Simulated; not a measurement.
# La4Sn2Zn10, a composed functional: a self-consistent calculation at fixed positions

Program: an electronic-structure code (development build), plane waves with its own PAW datasets. The cell is strained, with displaced atoms. It was generated, and needn't be a real material.

## Input

Lengths are in Å, energies in eV and positions fractional. Keys for the starting density, mixing and convergence are left out.

```yaml
crystal:
  lattice:
    - [4.695203, -0.029164, -0.005614]
    - [2.401282, -8.182325, 0.116849]
    - [0.011269, 0.13048, -9.266665]
  atoms:
    - { symbol: La, position: [0.796144, 0.409521, 0.74991] }
    - { symbol: La, position: [0.197183, 0.581253, 0.255995] }
    - { symbol: La, position: [0.974342, 0.005174, 0.995144] }
    - { symbol: La, position: [0.002357, 0.002304, 0.508029] }
    - { symbol: Sn, position: [0.458427, 0.111987, 0.755304] }
    - { symbol: Sn, position: [0.53649, 0.891291, 0.242398] }
    - { symbol: Zn, position: [0.186246, 0.63651, 0.891202] }
    - { symbol: Zn, position: [0.808141, 0.370265, 0.382642] }
    - { symbol: Zn, position: [0.81521, 0.368905, 0.102983] }
    - { symbol: Zn, position: [0.188356, 0.635132, 0.60311] }
    - { symbol: Zn, position: [0.349568, 0.306752, 0.989059] }
    - { symbol: Zn, position: [0.671909, 0.698046, 0.485428] }
    - { symbol: Zn, position: [0.653069, 0.689721, 0.02079] }
    - { symbol: Zn, position: [0.367849, 0.3041, 0.508727] }
    - { symbol: Zn, position: [0.581698, 0.794601, 0.742819] }
    - { symbol: Zn, position: [0.385562, 0.211896, 0.257788] }
kpoints:
  mp_grid: { grid: [4, 3, 2], shift: [0.5, 0.0, 0.0] }
magnetization:
  spin_polarized: false
scf:
  occupations: { method: fermi_dirac, width: 0.0184 }
  lower_state_search: "off"
hamiltonian:
  pseudopotentials: { kind: paw }
  xc:
    exchange: { pbe: { weight: 1.0, kappa: 1.221, mu: 0.2072 } }
    correlation: lda
basis:
  ecutwfc: 420
```

## Result

- Free energy: -70894.2620 eV per cell, -4430.8914 eV per atom (its zero depends on the PAW datasets)
- Energy extrapolated to zero smearing: -70894.2549 eV per cell
- Valence electrons: 192
- k-points at the start of the run: 12
- Spin: not polarised

Electrons near each atom are the smooth valence density's integral over a sphere (radii in Å: La 1.40, Sn 1.40, Zn 1.40). The spheres may overlap, only waves up to 11 Å⁻¹ are summed, and the values aren't ionic charges.

| Atom | Electrons |
|---|---|
| La 1 | 8.22 |
| La 2 | 8.27 |
| La 3 | 8.21 |
| La 4 | 8.19 |
| Sn 5 | 12.49 |
| Sn 6 | 12.46 |
| Zn 7 | 11.27 |
| Zn 8 | 11.31 |
| Zn 9 | 11.37 |
| Zn 10 | 11.30 |
| Zn 11 | 11.37 |
| Zn 12 | 11.34 |
| Zn 13 | 11.33 |
| Zn 14 | 11.34 |
| Zn 15 | 11.28 |
| Zn 16 | 11.33 |

Long-wave Fourier components of the smooth valence density, as its integral over the cell times exp(-iG·r), in electrons:

| h k l | d, Å | Re | Im |
|---|---|---|---|
| 0 0 1 | 9.264 | -0.04 | -0.80 |
| 0 1 0 | 8.165 | -17.8 | -0.75 |
| 0 1 -1 | 6.215 | 13.6 | -3.22 |
| 0 1 1 | 6.040 | -13.8 | 1.25 |
| 0 0 2 | 4.632 | 6.47 | 0.03 |
| 1 1 0 | 4.528 | -23.9 | 0.73 |
| 1 0 0 | 4.497 | -27.7 | 0.65 |
| 0 2 0 | 4.082 | -29.1 | 0.40 |
| 0 1 -2 | 4.079 | -20.4 | 1.77 |
| 1 1 -1 | 4.076 | 9.73 | -4.49 |
| 1 0 1 | 4.062 | 7.85 | 0.22 |
| 1 1 1 | 4.059 | -9.25 | 1.27 |
| 1 0 -1 | 4.029 | -7.40 | 1.23 |
| 0 1 2 | 3.980 | -13.6 | -0.18 |

This state isn't known to be the ground state.
